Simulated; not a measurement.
# Ga4Sb4, PBE: a self-consistent calculation at fixed positions

Program: an electronic-structure code (development build), plane waves with its own PAW datasets. The cell is strained, with displaced atoms. It was generated, and needn't be a real material.

## Input

Lengths are in Å, energies in eV and positions fractional. Keys for the starting density, mixing and convergence are left out.

```yaml
crystal:
  lattice:
    - [-6.060782, 0.017078, 0.129954]
    - [-0.129954, 0.097559, 6.16138]
    - [-3.112446, 6.250785, 3.243226]
  atoms:
    - { symbol: Ga, position: [0.946748, 0.016502, 0.972708] }
    - { symbol: Ga, position: [0.4611, 0.513857, 0.990456] }
    - { symbol: Ga, position: [0.205774, 0.729542, 0.512023] }
    - { symbol: Ga, position: [0.742696, 0.267568, 0.474894] }
    - { symbol: Sb, position: [0.6051, 0.085542, 0.257874] }
    - { symbol: Sb, position: [0.120825, 0.616312, 0.237113] }
    - { symbol: Sb, position: [0.889355, 0.803182, 0.741487] }
    - { symbol: Sb, position: [0.402379, 0.416329, 0.716915] }
kpoints:
  mp_grid: { grid: [4, 4, 3], shift: [0.0, 0.5, 0.5] }
magnetization:
  spin_polarized: false
scf:
  occupations: { method: fermi_dirac }
  lower_state_search: "off"
hamiltonian:
  pseudopotentials: { kind: paw }
  xc: pbe
basis:
  ecutwfc: 420
```

## Result

- Free energy: -41068.6459 eV per cell, -5133.5807 eV per atom (its zero depends on the PAW datasets)
- Energy extrapolated to zero smearing: -41068.6309 eV per cell
- Valence electrons: 112
- k-points at the start of the run: 24
- Spin: not polarised

Electrons near each atom are the smooth valence density's integral over a sphere (radii in Å: Ga 1.40, Sb 1.40). The spheres may overlap, only waves up to 11 Å⁻¹ are summed, and the values aren't ionic charges.

| Atom | Electrons |
|---|---|
| Ga 1 | 11.91 |
| Ga 2 | 12.16 |
| Ga 3 | 12.48 |
| Ga 4 | 11.97 |
| Sb 5 | 13.18 |
| Sb 6 | 13.24 |
| Sb 7 | 13.37 |
| Sb 8 | 13.25 |

Long-wave Fourier components of the smooth valence density, as its integral over the cell times exp(-iG·r), in electrons:

| h k l | d, Å | Re | Im |
|---|---|---|---|
| 0 0 1 | 6.191 | -2.96 | 1.49 |
| 0 1 1 | 5.582 | -2.99 | -5.22 |
| 1 0 1 | 5.450 | 0.04 | 2.49 |
| 0 1 0 | 5.444 | -7.95 | 7.22 |
| 1 0 0 | 5.431 | 0.90 | 1.24 |
| 1 1 1 | 4.412 | 0.02 | 5.39 |
| 1 -1 0 | 4.228 | -2.85 | 1.58 |
| 1 1 2 | 3.637 | 47.0 | -26.2 |
| 1 1 0 | 3.550 | 34.4 | 45.1 |
| 1 -1 -1 | 3.522 | 29.7 | -31.0 |
| 0 1 2 | 3.479 | 5.88 | 1.09 |
| 1 -1 1 | 3.462 | 38.9 | 50.8 |
| 1 0 2 | 3.418 | -6.46 | 2.16 |
| 1 0 -1 | 3.404 | -0.75 | -1.04 |

This state isn't known to be the ground state.
